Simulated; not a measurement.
# NGeH3Br2, a composed functional: a self-consistent calculation at fixed positions

Program: an electronic-structure code (development build), plane waves with its own PAW datasets. The system is an isolated atom, molecule or cluster in a periodic box.

## Input

Lengths are in Å, energies in eV and positions fractional. Keys for the starting density, mixing and convergence are left out.

```yaml
crystal:
  lattice:
    - [13.644764, 0.0, 0.0]
    - [0.0, 12.573619, 0.0]
    - [0.0, 0.0, 12.575968]
  atoms:
    - { symbol: "N", position: [0.587105001, 0.488248074, 0.62119923] }
    - { symbol: Ge, position: [0.521117279, 0.477767821, 0.4878728] }
    - { symbol: H, position: [0.655870236, 0.44911342, 0.606196147] }
    - { symbol: H, position: [0.606644519, 0.567754997, 0.626623629] }
    - { symbol: Br, position: [0.565391249, 0.626553887, 0.373376371] }
    - { symbol: Br, position: [0.344129764, 0.47957175, 0.517656429] }
    - { symbol: H, position: [0.546709038, 0.373446113, 0.432202939] }
kpoints:
  mp_grid: { grid: [1, 1, 1], shift: [0.0, 0.0, 0.0] }
magnetization:
  spin_polarized: false
scf:
  occupations: { method: fermi_dirac }
  lower_state_search: "off"
hamiltonian:
  pseudopotentials: { kind: paw }
  xc: { exchange: slater, correlation: pbe }
basis:
  ecutwfc: 420
```

## Result

- Free energy: -9901.0619 eV per cell, -1414.4374 eV per atom (its zero depends on the PAW datasets)
- Energy extrapolated to zero smearing: -9901.0619 eV per cell
- Valence electrons: 36
- k-points at the start of the run: 1
- Spin: not polarised

Electrons near each atom are the smooth valence density's integral over a sphere (radii in Å: N 1.02, Ge 1.40, H 0.66, Br 1.40). The spheres may overlap, only waves up to 11 Å⁻¹ are summed, and the values aren't ionic charges.

| Atom | Electrons |
|---|---|
| N 1 | 5.14 |
| Ge 2 | 13.27 |
| H 3 | 0.84 |
| H 4 | 0.91 |
| Br 5 | 6.00 |
| Br 6 | 5.99 |
| H 7 | 0.64 |

Long-wave Fourier components of the smooth valence density, as its integral over the cell times exp(-iG·r), in electrons:

| h k l | d, Å | Re | Im |
|---|---|---|---|
| 1 0 0 | 13.645 | -29.9 | 2.97 |
| 0 0 1 | 12.576 | -30.6 | -0.83 |
| 0 1 0 | 12.574 | -32.1 | 1.13 |
| 1 0 1 | 9.247 | 25.5 | 0.24 |
| 1 0 -1 | 9.247 | 25.3 | -2.64 |
| 1 1 0 | 9.246 | 24.7 | -3.21 |
| 1 -1 0 | 9.246 | 28.5 | -0.99 |
| 0 1 1 | 8.892 | 30.8 | -0.47 |
| 0 1 -1 | 8.892 | 24.5 | 0.89 |
| 1 1 1 | 7.450 | -23.8 | 1.70 |
| 1 1 -1 | 7.450 | -19.4 | -0.53 |
| 1 -1 1 | 7.450 | -21.2 | -0.51 |
| 1 -1 -1 | 7.450 | -27.4 | 2.01 |
| 2 0 0 | 6.822 | 16.9 | -8.32 |

This state isn't known to be the ground state.
